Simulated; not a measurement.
# LiMg15S16, r2SCAN: a self-consistent calculation at fixed positions

Program: an electronic-structure code (development build), plane waves with its own PAW datasets. The cell is a crystal's, with a point defect. It was generated, and needn't be a real material.

## Input

Lengths are in Å, energies in eV and positions fractional. Keys for the starting density, mixing and convergence are left out.

```yaml
crystal:
  lattice:
    - [-5.26402917, 5.26402917, 5.26402917]
    - [5.26402917, -5.26402917, 5.26402917]
    - [5.26402917, 5.26402917, -5.26402917]
  atoms:
    - { symbol: Li, position: [0.0, 0.0, 0.0] }
    - { symbol: Mg, position: [0.0, 0.25, 0.75] }
    - { symbol: Mg, position: [0.0, 0.5, 0.5] }
    - { symbol: Mg, position: [0.0, 0.75, 0.25] }
    - { symbol: Mg, position: [0.25, 0.0, 0.75] }
    - { symbol: Mg, position: [0.25, 0.25, 0.5] }
    - { symbol: Mg, position: [0.25, 0.5, 0.25] }
    - { symbol: Mg, position: [0.25, 0.75, 0.0] }
    - { symbol: Mg, position: [0.5, 0.0, 0.5] }
    - { symbol: Mg, position: [0.5, 0.25, 0.25] }
    - { symbol: Mg, position: [0.5, 0.5, 0.0] }
    - { symbol: Mg, position: [0.5, 0.75, 0.75] }
    - { symbol: Mg, position: [0.75, 0.0, 0.25] }
    - { symbol: Mg, position: [0.75, 0.25, 0.0] }
    - { symbol: Mg, position: [0.75, 0.5, 0.75] }
    - { symbol: Mg, position: [0.75, 0.75, 0.5] }
    - { symbol: S, position: [0.5, 0.5, 0.5] }
    - { symbol: S, position: [0.5, 0.75, 0.25] }
    - { symbol: S, position: [0.5, 0.0, 0.0] }
    - { symbol: S, position: [0.5, 0.25, 0.75] }
    - { symbol: S, position: [0.75, 0.5, 0.25] }
    - { symbol: S, position: [0.75, 0.75, 0.0], spin: 0.1667 }
    - { symbol: S, position: [0.75, 0.0, 0.75], spin: 0.1667 }
    - { symbol: S, position: [0.75, 0.25, 0.5] }
    - { symbol: S, position: [0.0, 0.5, 0.0] }
    - { symbol: S, position: [0.0, 0.75, 0.75], spin: 0.1667 }
    - { symbol: S, position: [0.0, 0.0, 0.5] }
    - { symbol: S, position: [0.0, 0.25, 0.25], spin: 0.1667 }
    - { symbol: S, position: [0.25, 0.5, 0.75] }
    - { symbol: S, position: [0.25, 0.75, 0.5] }
    - { symbol: S, position: [0.25, 0.0, 0.25], spin: 0.1667 }
    - { symbol: S, position: [0.25, 0.25, 0.0], spin: 0.1667 }
kpoints:
  mp_grid: { grid: [3, 3, 3], shift: [0.0, 0.0, 0.0] }
magnetization:
  spin_polarized: true
scf:
  occupations: { method: fermi_dirac, width: 0.0809 }
hamiltonian:
  pseudopotentials: { kind: paw }
  xc: r2scan
basis:
  ecutwfc: 500
```

## Result

- Free energy: -43645.7287 eV per cell, -1363.9290 eV per atom (its zero depends on the PAW datasets)
- Energy extrapolated to zero smearing: -43645.6494 eV per cell
- Valence electrons: 249
- k-points at the start of the run: 4
- Spin: collinear, with every site's spin moment under 0.01 μB

Electrons near each atom are the smooth valence density's integral over a sphere (radii in Å: Li 1.40, Mg 1.40, S 1.32). The spheres may overlap, only waves up to 11 Å⁻¹ are summed, and the values aren't ionic charges.

| Atom | Electrons |
|---|---|
| Li 1 | 2.68 |
| Mg 2 | 8.91 |
| Mg 3 | 8.92 |
| Mg 4 | 8.91 |
| Mg 5 | 8.91 |
| Mg 6 | 8.91 |
| Mg 7 | 8.91 |
| Mg 8 | 8.91 |
| Mg 9 | 8.92 |
| Mg 10 | 8.91 |
| Mg 11 | 8.92 |
| Mg 12 | 8.91 |
| Mg 13 | 8.91 |
| Mg 14 | 8.91 |
| Mg 15 | 8.91 |
| Mg 16 | 8.91 |
| S 17 | 5.47 |
| S 18 | 5.47 |
| S 19 | 5.47 |
| S 20 | 5.47 |
| S 21 | 5.47 |
| S 22 | 5.43 |
| S 23 | 5.43 |
| S 24 | 5.47 |
| S 25 | 5.47 |
| S 26 | 5.43 |
| S 27 | 5.47 |
| S 28 | 5.43 |
| S 29 | 5.47 |
| S 30 | 5.47 |
| S 31 | 5.43 |
| S 32 | 5.43 |

Long-wave Fourier components of the smooth valence density, as its integral over the cell times exp(-iG·r), in electrons:

| h k l | d, Å | Re | Im |
|---|---|---|---|
| 0 0 1 | 7.444 | -6.47 | 0.00 |
| 0 1 0 | 7.444 | -6.47 | 0.00 |
| 0 1 -1 | 7.444 | -6.47 | 0.00 |
| 1 0 0 | 7.444 | -6.47 | 0.00 |
| 1 0 -1 | 7.444 | -6.47 | 0.00 |
| 1 -1 0 | 7.444 | -6.47 | 0.00 |
| 1 1 -1 | 5.264 | -6.05 | 0.00 |
| 1 -1 1 | 5.264 | -6.05 | 0.00 |
| 1 -1 -1 | 5.264 | -6.05 | 0.00 |
| 0 1 1 | 4.298 | -5.91 | 0.00 |
| 0 1 -2 | 4.298 | -5.91 | 0.00 |
| 0 2 -1 | 4.298 | -5.91 | 0.00 |
| 1 0 1 | 4.298 | -5.91 | 0.00 |
| 1 0 -2 | 4.298 | -5.91 | 0.00 |

This state isn't known to be the ground state.
